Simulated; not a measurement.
# B2Ru3Y, PBEsol with spin-orbit coupling: a self-consistent calculation at fixed positions

Program: an electronic-structure code (development build), plane waves with its own PAW datasets. The cell is a known structure type with other elements put in, then strained and with its atoms displaced. It was generated, and needn't be a real material.

## Input

Lengths are in Å, energies in eV and positions fractional. Keys for the starting density, mixing and convergence are left out.

```yaml
crystal:
  lattice:
    - [2.764612, 4.793559, -0.057572]
    - [-2.609522, 4.704018, -0.060014]
    - [0.001309, -0.036409, 2.963551]
  atoms:
    - { symbol: B, position: [0.292532, 0.396273, 0.970032] }
    - { symbol: B, position: [0.663892, 0.663404, 0.015694] }
    - { symbol: Ru, position: [0.502864, 0.49304, 0.560601], spin: 2, spin_axis: [0.00044, -0.01228, 0.99992] }
    - { symbol: Ru, position: [0.502479, 0.026104, 0.429962], spin: 2, spin_axis: [0.00044, -0.01228, 0.99992] }
    - { symbol: Ru, position: [0.002804, 0.489506, 0.524682], spin: 2, spin_axis: [0.00044, -0.01228, 0.99992] }
    - { symbol: "Y", position: [0.025437, 0.978181, 0.065201] }
kpoints:
  mp_grid: { grid: [4, 4, 6], shift: [0.5, 0.0, 0.5] }
magnetization:
  noncollinear: true
  spin_orbit: true
scf:
  occupations: { method: gaussian, width: 0.0188 }
hamiltonian:
  pseudopotentials: { kind: paw_fr }
  xc: pbesol
basis:
  ecutwfc: 420
```

## Result

- Free energy: -21557.0401 eV per cell, -3592.8400 eV per atom (its zero depends on the PAW datasets)
- Energy extrapolated to zero smearing: -21557.0396 eV per cell
- Valence electrons: 65
- k-points at the start of the run: 96
- Spin: spinor wavefunctions, with every site's spin moment under 0.01 μB

Electrons near each atom are the smooth valence density's integral over a sphere (radii in Å: B 1.15, Ru 1.40, Y 1.40). The spheres may overlap, only waves up to 11 Å⁻¹ are summed, and the values aren't ionic charges.

| Atom | Electrons |
|---|---|
| B 1 | 3.59 |
| B 2 | 3.23 |
| Ru 3 | 15.78 |
| Ru 4 | 15.54 |
| Ru 5 | 15.79 |
| Y 6 | 9.10 |

Long-wave Fourier components of the smooth valence density, as the integral over the cell of the density times exp(-iG·r), in electrons:

| h k l | d, Å | Re | Im |
|---|---|---|---|
| 1 1 0 | 4.746 | -6.69 | 1.94 |
| 1 0 0 | 4.743 | -6.86 | -1.31 |
| 0 1 0 | 4.610 | -8.08 | -1.88 |
| 0 0 1 | 2.963 | -19.5 | -0.97 |
| 2 1 0 | 2.766 | -2.16 | -2.70 |
| 1 2 0 | 2.688 | -1.67 | 3.28 |
| 1 -1 0 | 2.686 | -2.27 | -1.69 |
| 1 1 -1 | 2.542 | 10.5 | -4.64 |
| 1 0 -1 | 2.525 | 9.77 | -0.84 |
| 0 1 -1 | 2.508 | 10.5 | 12.2 |
| 1 0 1 | 2.501 | 9.77 | -0.79 |
| 1 1 1 | 2.486 | 10.7 | 2.25 |
| 0 1 1 | 2.478 | 10.6 | -6.50 |
| 2 2 0 | 2.373 | 24.4 | -1.58 |

This state isn't known to be the ground state.
